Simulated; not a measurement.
# O2Br2Bi2, PBE: a self-consistent calculation at fixed positions

Program: an electronic-structure code (development build), plane waves with its own PAW datasets. The cell is disordered. It was generated, and needn't be a real material.

## Input

Lengths are in Å, energies in eV and positions fractional. Keys for the starting density, mixing and convergence are left out.

```yaml
crystal:
  lattice:
    - [4.375726, -0.112834, 0.796674]
    - [-0.587155, 5.726055, -0.42726]
    - [0.18006, 0.595458, 5.050143]
  atoms:
    - { symbol: O, position: [0.797015, 0.13697, 0.00627] }
    - { symbol: O, position: [0.614943, 0.617226, 0.422445] }
    - { symbol: Br, position: [0.493955, 0.892422, 0.745594] }
    - { symbol: Br, position: [0.906666, 0.6865, 0.979728] }
    - { symbol: Bi, position: [0.373185, 0.366739, 0.872492] }
    - { symbol: Bi, position: [0.960603, 0.282683, 0.44444] }
kpoints:
  mp_grid: { grid: [4, 3, 4], shift: [0.5, 0.5, 0.0] }
magnetization:
  spin_polarized: false
scf:
  occupations: { method: fermi_dirac }
  lower_state_search: "off"
hamiltonian:
  pseudopotentials: { kind: paw }
  xc: pbe
basis:
  ecutwfc: 420
```

## Result

- Free energy: -31487.3498 eV per cell, -5247.8916 eV per atom (its zero depends on the PAW datasets)
- Energy extrapolated to zero smearing: -31487.2937 eV per cell
- Valence electrons: 56
- k-points at the start of the run: 24
- Spin: not polarised

Electrons near each atom are the smooth valence density's integral over a sphere (radii in Å: O 0.95, Br 1.40, Bi 1.40). The spheres may overlap, only waves up to 11 Å⁻¹ are summed, and the values aren't ionic charges.

| Atom | Electrons |
|---|---|
| O 1 | 5.43 |
| O 2 | 5.39 |
| Br 3 | 6.08 |
| Br 4 | 6.08 |
| Bi 5 | 12.70 |
| Bi 6 | 12.62 |

Long-wave Fourier components of the smooth valence density, as its integral over the cell times exp(-iG·r), in electrons:

| h k l | d, Å | Re | Im |
|---|---|---|---|
| 0 1 0 | 5.702 | -8.94 | -12.9 |
| 0 0 1 | 4.963 | 2.77 | 7.13 |
| 1 0 0 | 4.301 | -0.31 | 5.87 |
| 0 1 1 | 3.881 | 2.68 | 1.23 |
| 1 -1 0 | 3.712 | 5.19 | 10.9 |
| 1 0 1 | 3.669 | 2.12 | -12.4 |
| 0 1 -1 | 3.620 | 1.83 | -0.07 |
| 1 1 0 | 3.210 | -0.46 | -2.94 |
| 1 -1 1 | 3.198 | 4.94 | -3.78 |
| 1 1 1 | 2.984 | -7.80 | 16.6 |
| 1 0 -1 | 2.949 | -10.1 | 4.79 |
| 0 2 0 | 2.851 | -8.99 | 2.62 |
| 1 -1 -1 | 2.789 | 0.94 | -7.68 |
| 1 -2 0 | 2.560 | -18.6 | 1.31 |

This state isn't known to be the ground state.
